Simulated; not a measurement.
# Li2SnZn, PBE: a self-consistent calculation at fixed positions

Program: an electronic-structure code (development build), plane waves with its own PAW datasets. The cell is strained, with displaced atoms. It was generated, and needn't be a real material.

## Input

Lengths are in Å, energies in eV and positions fractional. Keys for the starting density, mixing and convergence are left out.

```yaml
crystal:
  lattice:
    - [-0.013579, 3.38364, 3.364614]
    - [3.358162, 0.001222, 3.349814]
    - [3.372304, 3.382982, -0.01292]
  atoms:
    - { symbol: Li, position: [0.24877, 0.266514, 0.243665] }
    - { symbol: Li, position: [0.752534, 0.748757, 0.758893] }
    - { symbol: Sn, position: [0.002839, 0.996969, 2.1e-05] }
    - { symbol: Zn, position: [0.501955, 0.505173, 0.491738] }
kpoints:
  mp_grid: { grid: [5, 5, 5], shift: [0.5, 0.5, 0.5] }
magnetization:
  spin_polarized: false
scf:
  occupations: { method: fermi_dirac }
  lower_state_search: "off"
hamiltonian:
  pseudopotentials: { kind: paw }
  xc: pbe
basis:
  ecutwfc: 420
```

## Result

- Free energy: -9753.5823 eV per cell, -2438.3956 eV per atom (its zero depends on the PAW datasets)
- Energy extrapolated to zero smearing: -9753.5477 eV per cell
- Valence electrons: 32
- k-points at the start of the run: 63
- Spin: not polarised

Electrons near each atom are the smooth valence density's integral over a sphere (radii in Å: Li 1.40, Sn 1.40, Zn 1.40). The spheres may overlap, only waves up to 11 Å⁻¹ are summed, and the values aren't ionic charges.

| Atom | Electrons |
|---|---|
| Li 1 | 2.67 |
| Li 2 | 2.67 |
| Sn 3 | 12.16 |
| Zn 4 | 10.97 |

Long-wave Fourier components of the smooth valence density, as its integral over the cell times exp(-iG·r), in electrons:

| h k l | d, Å | Re | Im |
|---|---|---|---|
| 1 0 0 | 3.906 | 0.42 | -0.06 |
| 0 0 1 | 3.905 | 0.60 | -0.50 |
| 1 1 1 | 3.885 | 0.32 | -0.06 |
| 0 1 0 | 3.883 | 0.12 | 0.51 |
| 1 0 1 | 3.383 | 14.0 | 0.24 |
| 0 1 1 | 3.372 | 14.0 | 0.57 |
| 1 1 0 | 3.364 | 13.9 | -0.18 |
| 1 0 -1 | 2.391 | 17.0 | -0.57 |
| 1 1 2 | 2.388 | 16.9 | 0.22 |
| 1 -1 0 | 2.388 | 16.9 | 0.05 |
| 2 1 1 | 2.386 | 16.9 | -0.35 |
| 0 1 -1 | 2.385 | 16.9 | -0.62 |
| 1 2 1 | 2.372 | 16.8 | -0.40 |
| 2 0 1 | 2.040 | -1.37 | -0.36 |

This state isn't known to be the ground state.
